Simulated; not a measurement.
# HSr2O6Co, PBE +U: a self-consistent calculation at fixed positions

Program: an electronic-structure code (development build), plane waves with its own PAW datasets. The cell is a known structure type with other elements put in, then strained and with its atoms displaced. It was generated, and needn't be a real material.

## Input

Lengths are in Å, energies in eV and positions fractional. Keys for the starting density, mixing and convergence are left out.

```yaml
crystal:
  lattice:
    - [-0.003906, 3.92458, 3.917301]
    - [3.913652, -0.008005, 3.9214]
    - [3.921647, 3.936674, -0.016]
  atoms:
    - { symbol: H, position: [0.026526, 0.983304, 0.984158] }
    - { symbol: Sr, position: [0.244411, 0.237146, 0.246386] }
    - { symbol: Sr, position: [0.759563, 0.750178, 0.747755] }
    - { symbol: O, position: [0.758767, 0.247, 0.256206] }
    - { symbol: O, position: [0.250169, 0.770604, 0.237216] }
    - { symbol: O, position: [0.24776, 0.739924, 0.767063] }
    - { symbol: O, position: [0.700667, 0.264522, 0.783908] }
    - { symbol: O, position: [0.23158, 0.286022, 0.701122] }
    - { symbol: O, position: [0.765686, 0.757177, 0.247724] }
    - { symbol: Co, position: [0.493061, 0.525898, 0.505534] }
kpoints:
  mp_grid: { grid: [4, 4, 4], shift: [0.0, 0.0, 0.0] }
magnetization:
  spin_polarized: false
scf:
  occupations: { method: fermi_dirac }
  lower_state_search: "off"
hamiltonian:
  pseudopotentials: { kind: paw }
  xc: pbe
  hubbard:
    projectors: all-electron-ortho-atomic
    sites: [{ species: Co, l: d, u_eff: 5.03 }]
basis:
  ecutwfc: 420
```

## Result

- Free energy: -15626.4057 eV per cell, -1562.6406 eV per atom (its zero depends on the PAW datasets)
- Energy extrapolated to zero smearing: -15626.1651 eV per cell
- Valence electrons: 74
- k-points at the start of the run: 36
- Spin: not polarised

Electrons near each atom are the smooth valence density's integral over a sphere (radii in Å: H 0.66, Sr 1.40, O 0.95, Co 1.39). The spheres may overlap, only waves up to 11 Å⁻¹ are summed, and the values aren't ionic charges.

| Atom | Electrons |
|---|---|
| H 1 | 0.30 |
| Sr 2 | 8.04 |
| Sr 3 | 8.01 |
| O 4 | 5.41 |
| O 5 | 5.44 |
| O 6 | 5.49 |
| O 7 | 5.46 |
| O 8 | 5.44 |
| O 9 | 5.44 |
| Co 10 | 17.36 |

Eigenvalues of the Hubbard occupation matrices (for one spin):

- Co 10 3d: 0.42 0.42 0.92 0.95 0.96

Long-wave Fourier components of the smooth valence density, as its integral over the cell times exp(-iG·r), in electrons:

| h k l | d, Å | Re | Im |
|---|---|---|---|
| 0 0 1 | 4.549 | -13.4 | 0.19 |
| 0 1 0 | 4.536 | -14.1 | 2.52 |
| 1 0 0 | 4.530 | -13.3 | -1.01 |
| 1 1 1 | 4.524 | -13.7 | 2.28 |
| 1 0 1 | 3.935 | 12.0 | -0.17 |
| 1 1 0 | 3.927 | 12.3 | -0.08 |
| 0 1 1 | 3.920 | 12.0 | -4.51 |
| 0 1 -1 | 2.787 | 12.9 | 2.38 |
| 1 0 -1 | 2.779 | 11.8 | 3.16 |
| 1 1 2 | 2.778 | 11.7 | 1.69 |
| 1 -1 0 | 2.775 | 12.2 | 1.41 |
| 2 1 1 | 2.772 | 12.6 | -3.16 |
| 1 2 1 | 2.770 | 11.6 | -3.12 |
| 1 0 2 | 2.376 | -14.4 | -0.66 |

This state isn't known to be the ground state.
